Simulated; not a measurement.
# Si2N2, PBE: a self-consistent calculation at fixed positions

Program: an electronic-structure code (development build), plane waves with its own PAW datasets. The cell is a known structure type with other elements put in, then strained and with its atoms displaced. It was generated, and needn't be a real material.

## Input

Lengths are in Å, energies in eV and positions fractional. Keys for the starting density, mixing and convergence are left out.

```yaml
crystal:
  lattice:
    - [3.340047, 0.044676, -0.054351]
    - [0.044676, 3.422667, -0.029588]
    - [-0.068677, -0.037387, 4.254824]
  atoms:
    - { symbol: Si, position: [0.006961, 0.43711, 0.274066] }
    - { symbol: Si, position: [0.561687, 0.005793, 0.722969] }
    - { symbol: "N", position: [0.003088, 0.974802, 0.001108] }
    - { symbol: "N", position: [0.495497, 0.454549, 0.047115] }
kpoints:
  mp_grid: { grid: [5, 5, 4], shift: [0.5, 0.5, 0.5] }
magnetization:
  spin_polarized: false
scf:
  occupations: { method: fermi_dirac }
  lower_state_search: "off"
hamiltonian:
  pseudopotentials: { kind: paw }
  xc: pbe
basis:
  ecutwfc: 420
```

## Result

- Free energy: -2036.8946 eV per cell, -509.2237 eV per atom (its zero depends on the PAW datasets)
- Energy extrapolated to zero smearing: -2036.8557 eV per cell
- Valence electrons: 18
- k-points at the start of the run: 50
- Spin: not polarised

Electrons near each atom are the smooth valence density's integral over a sphere (radii in Å: Si 1.40, N 1.02). The spheres may overlap, only waves up to 11 Å⁻¹ are summed, and the values aren't ionic charges.

| Atom | Electrons |
|---|---|
| Si 1 | 3.86 |
| Si 2 | 3.49 |
| N 3 | 4.85 |
| N 4 | 4.83 |

Long-wave Fourier components of the smooth valence density, as its integral over the cell times exp(-iG·r), in electrons:

| h k l | d, Å | Re | Im |
|---|---|---|---|
| 0 0 1 | 4.253 | 7.34 | -1.24 |
| 0 1 0 | 3.421 | 0.21 | -1.06 |
| 1 0 0 | 3.338 | 0.12 | 0.27 |
| 0 1 -1 | 2.688 | 0.68 | -2.38 |
| 1 0 -1 | 2.668 | 0.43 | 0.15 |
| 0 1 1 | 2.644 | -0.27 | 1.72 |
| 1 0 1 | 2.586 | -0.08 | -0.37 |
| 1 1 0 | 2.421 | 4.53 | 1.25 |
| 1 -1 0 | 2.359 | 4.53 | -0.84 |
| 1 1 -1 | 2.136 | 4.45 | 1.67 |
| 0 0 2 | 2.126 | 3.95 | -1.33 |
| 1 1 1 | 2.073 | 4.31 | 0.36 |
| 1 -1 -1 | 2.072 | 4.44 | -0.30 |
| 1 -1 1 | 2.053 | 4.08 | -1.54 |

This state isn't known to be the ground state.
